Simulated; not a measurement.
# SBeO4, RPBE: a self-consistent calculation at fixed positions

Program: an electronic-structure code (development build), plane waves with its own PAW datasets. The cell is strained, with displaced atoms. It was generated, and needn't be a real material.

## Input

Lengths are in Å, energies in eV and positions fractional. Keys for the starting density, mixing and convergence are left out.

```yaml
crystal:
  lattice:
    - [0.114472, 4.61882, -0.003066]
    - [4.494334, 0.114472, 0.040052]
    - [2.273628, 2.369002, -3.440252]
  atoms:
    - { symbol: S, position: [0.026234, 0.998008, 0.963587] }
    - { symbol: Be, position: [0.730009, 0.238804, 0.534555] }
    - { symbol: O, position: [0.399876, 0.989083, 0.778361] }
    - { symbol: O, position: [0.969564, 0.115721, 0.268788] }
    - { symbol: O, position: [0.875393, 0.261218, 0.734415] }
    - { symbol: O, position: [0.729082, 0.602023, 0.297478] }
kpoints:
  mp_grid: { grid: [5, 5, 5], shift: [0.5, 0.5, 0.0] }
magnetization:
  spin_polarized: false
scf:
  occupations: { method: gaussian, width: 0.0302 }
  lower_state_search: "off"
hamiltonian:
  pseudopotentials: { kind: paw }
  xc: rpbe
basis:
  ecutwfc: 420
```

## Result

- Free energy: -3273.6013 eV per cell, -545.6002 eV per atom (its zero depends on the PAW datasets)
- Energy extrapolated to zero smearing: -3273.6013 eV per cell
- Valence electrons: 32
- k-points at the start of the run: 63
- Spin: not polarised

Electrons near each atom are the smooth valence density's integral over a sphere (radii in Å: S 1.32, Be 1.31, O 0.95). The spheres may overlap, only waves up to 11 Å⁻¹ are summed, and the values aren't ionic charges.

| Atom | Electrons |
|---|---|
| S 1 | 7.94 |
| Be 2 | 7.14 |
| O 3 | 6.01 |
| O 4 | 5.83 |
| O 5 | 5.89 |
| O 6 | 5.80 |

Long-wave Fourier components of the smooth valence density, as the integral over the cell of the density times exp(-iG·r), in electrons:

| h k l | d, Å | Re | Im |
|---|---|---|---|
| 1 0 1 | 3.842 | 6.66 | -7.85 |
| 1 0 0 | 3.835 | 6.78 | 6.88 |
| 0 1 0 | 3.797 | 7.47 | -5.76 |
| 0 1 1 | 3.736 | 8.77 | 6.11 |
| 0 0 1 | 3.458 | 0.39 | 0.72 |
| 1 1 1 | 3.302 | 1.31 | -0.85 |
| 1 -1 0 | 3.140 | 0.43 | 0.54 |
| 1 1 0 | 2.402 | 2.55 | -10.7 |
| 1 1 2 | 2.374 | 2.69 | 8.18 |
| 1 -1 1 | 2.341 | 0.15 | -10.6 |
| 1 -1 -1 | 2.309 | 0.19 | 9.73 |
| 2 0 1 | 2.307 | -4.29 | 1.39 |
| 0 2 1 | 2.245 | -5.55 | 0.31 |
| 0 1 -1 | 2.066 | -0.86 | -3.10 |

This state isn't known to be the ground state.
